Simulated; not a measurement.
# Ca8O8, PBE +U: a self-consistent calculation at fixed positions

Program: an electronic-structure code (development build), plane waves with its own PAW datasets. The cell is a crystal's, with a point defect. It was generated, and needn't be a real material.

## Input

Lengths are in Å, energies in eV and positions fractional. Keys for the starting density, mixing and convergence are left out.

```yaml
crystal:
  lattice:
    - [0.0, 4.77835532, 4.77835532]
    - [4.77835532, 0.0, 4.77835532]
    - [4.77835532, 4.77835532, 0.0]
  atoms:
    - { symbol: Ca, position: [0.0, 0.0, 0.0] }
    - { symbol: Ca, position: [0.012730644, 0.012730644, 0.487269356] }
    - { symbol: Ca, position: [0.012730644, 0.487269356, 0.012730644] }
    - { symbol: Ca, position: [0.012730644, 0.487269356, 0.487269356] }
    - { symbol: Ca, position: [0.487269356, 0.012730644, 0.012730644] }
    - { symbol: Ca, position: [0.487269356, 0.012730644, 0.487269356] }
    - { symbol: Ca, position: [0.487269356, 0.487269356, 0.012730644] }
    - { symbol: Ca, position: [0.5, 0.5, 0.5] }
    - { symbol: O, position: [0.25, 0.25, 0.25] }
    - { symbol: O, position: [0.25, 0.25, 0.75] }
    - { symbol: O, position: [0.25, 0.75, 0.25] }
    - { symbol: O, position: [0.25, 0.75, 0.75] }
    - { symbol: O, position: [0.75, 0.25, 0.25] }
    - { symbol: O, position: [0.75, 0.25, 0.75] }
    - { symbol: O, position: [0.75, 0.75, 0.25] }
    - { symbol: O, position: [0.75, 0.75, 0.75], spin: 1.0 }
kpoints:
  mp_grid: { grid: [3, 3, 3], shift: [0.0, 0.0, 0.0] }
magnetization:
  spin_polarized: true
scf:
  occupations: { method: gaussian, width: 0.0508 }
hamiltonian:
  pseudopotentials: { kind: paw }
  xc: pbe
  hubbard:
    projectors: all-electron-ortho-atomic
    sites: [{ species: O, l: p, u_eff: 8.51 }]
basis:
  ecutwfc: 420
total_charge: 1
```

## Result

- Free energy: -19093.9200 eV per cell, -1193.3700 eV per atom (its zero depends on the PAW datasets)
- Energy extrapolated to zero smearing: -19093.9200 eV per cell
- Valence electrons: 127
- k-points at the start of the run: 14 (the crystal's symmetry wasn't imposed)
- Spin: collinear
- Total spin moment of the cell: about 1.0 μB

Electrons near each atom are the smooth valence density's integral over a sphere (radii in Å: Ca 1.40, O 0.95). The spheres may overlap, only waves up to 11 Å⁻¹ are summed, and the values aren't ionic charges. The spin moments are the program's own, from other spheres that don't overlap.

| Atom | Electrons | Spin moment, μB |
|---|---|---|
| Ca 1 | 8.60 | 0.00 |
| Ca 2 | 8.60 | 0.00 |
| Ca 3 | 8.61 | 0.00 |
| Ca 4 | 8.60 | 0.00 |
| Ca 5 | 8.60 | 0.00 |
| Ca 6 | 8.61 | 0.00 |
| Ca 7 | 8.60 | 0.00 |
| Ca 8 | 8.60 | 0.00 |
| O 9 | 5.86 | 0.00 |
| O 10 | 5.78 | 0.00 |
| O 11 | 5.77 | 0.01 |
| O 12 | 5.78 | 0.00 |
| O 13 | 5.78 | 0.00 |
| O 14 | 5.78 | 0.00 |
| O 15 | 5.78 | 0.00 |
| O 16 | 5.48 | 0.89 |

Long-wave Fourier components of the smooth valence density, as its integral over the cell times exp(-iG·r), in electrons:

| h k l | d, Å | Re | Im |
|---|---|---|---|
| 0 0 1 | 5.518 | 0.00 | -4.06 |
| 0 1 0 | 5.518 | 0.00 | -4.13 |
| 1 0 0 | 5.518 | 0.00 | -4.06 |
| 1 1 1 | 5.518 | 0.00 | 4.13 |
| 0 1 1 | 4.778 | 0.25 | 0.00 |
| 1 0 1 | 4.778 | 0.33 | 0.00 |
| 1 1 0 | 4.778 | 0.25 | 0.00 |
| 1 2 1 | 3.379 | -0.08 | 0.00 |
| 1 0 -1 | 3.379 | 0.19 | 0.00 |
| 0 1 2 | 2.881 | 0.00 | -0.71 |
| 0 2 1 | 2.881 | 0.00 | -0.53 |
| 1 0 2 | 2.881 | 0.00 | -0.54 |
| 1 1 -1 | 2.881 | 0.00 | 0.71 |
| 1 2 0 | 2.881 | 0.00 | -0.53 |

This state isn't known to be the ground state.
